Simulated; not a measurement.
# Sc3SnBAg6Tm2, PBE: a self-consistent calculation at fixed positions

Program: an electronic-structure code (development build), plane waves with its own PAW datasets. The cell is a stack of two films. It was generated, and needn't be a real material.

## Input

Lengths are in Å, energies in eV and positions fractional. Keys for the starting density, mixing and convergence are left out.

```yaml
crystal:
  lattice:
    - [4.420975, 0.051236, -0.081512]
    - [0.051236, 4.413234, 0.004877]
    - [-0.248258, 0.014855, 13.27279]
  atoms:
    - { symbol: Sc, position: [0.436316, 0.350803, 0.089446] }
    - { symbol: Sc, position: [0.953108, 0.843858, 0.105655] }
    - { symbol: Sc, position: [0.943805, 0.374963, 0.27894] }
    - { symbol: Sn, position: [0.45369, 0.850481, 0.268508] }
    - { symbol: B, position: [0.893766, 0.362795, 0.084692] }
    - { symbol: Ag, position: [0.172722, 0.327715, 0.475679] }
    - { symbol: Ag, position: [0.231242, 0.3203, 0.762433] }
    - { symbol: Ag, position: [0.65275, 0.326287, 0.620529] }
    - { symbol: Ag, position: [0.718725, 0.347617, 0.90939] }
    - { symbol: Ag, position: [0.210779, 0.880395, 0.621175] }
    - { symbol: Ag, position: [0.169474, 0.811087, 0.911673] }
    - { symbol: Tm, position: [0.685385, 0.827309, 0.478167] }
    - { symbol: Tm, position: [0.674399, 0.820453, 0.769025] }
kpoints:
  mp_grid: { grid: [4, 4, 2], shift: [0.5, 0.5, 0.0] }
magnetization:
  spin_polarized: false
scf:
  occupations: { method: fermi_dirac }
  lower_state_search: "off"
hamiltonian:
  pseudopotentials: { kind: paw }
  xc: pbe
basis:
  ecutwfc: 420
```

## Result

- Free energy: -83954.3283 eV per cell, -6458.0253 eV per atom (its zero depends on the PAW datasets)
- Energy extrapolated to zero smearing: -83953.8717 eV per cell
- Valence electrons: 210
- k-points at the start of the run: 16
- Spin: not polarised

Electrons near each atom are the smooth valence density's integral over a sphere (radii in Å: Sc 1.40, Sn 1.40, B 1.15, Ag 1.40, Tm 1.40). The spheres may overlap, only waves up to 11 Å⁻¹ are summed, and the values aren't ionic charges.

| Atom | Electrons |
|---|---|
| Sc 1 | 9.84 |
| Sc 2 | 9.80 |
| Sc 3 | 9.46 |
| Sn 4 | 12.40 |
| B 5 | 2.99 |
| Ag 6 | 18.15 |
| Ag 7 | 18.15 |
| Ag 8 | 18.18 |
| Ag 9 | 18.12 |
| Ag 10 | 18.20 |
| Ag 11 | 18.09 |
| Tm 12 | 20.95 |
| Tm 13 | 21.02 |

Long-wave Fourier components of the smooth valence density, as its integral over the cell times exp(-iG·r), in electrons:

| h k l | d, Å | Re | Im |
|---|---|---|---|
| 0 0 1 | 13.266 | -15.6 | 42.6 |
| 0 0 2 | 6.633 | 2.78 | 1.14 |
| 0 0 3 | 4.422 | -21.4 | 6.43 |
| 1 0 0 | 4.418 | -8.06 | 4.41 |
| 0 1 0 | 4.412 | 2.63 | 5.62 |
| 1 0 -1 | 4.239 | 7.99 | 7.46 |
| 0 1 1 | 4.190 | -6.59 | 2.64 |
| 0 1 -1 | 4.183 | -9.30 | -2.09 |
| 1 0 1 | 4.146 | 7.64 | -6.52 |
| 1 0 -2 | 3.742 | 15.0 | -2.32 |
| 0 1 2 | 3.679 | -9.85 | -8.42 |
| 0 1 -2 | 3.669 | 4.07 | 1.49 |
| 1 0 2 | 3.615 | 4.12 | 7.87 |
| 0 0 4 | 3.317 | 10.7 | 4.35 |

This state isn't known to be the ground state.
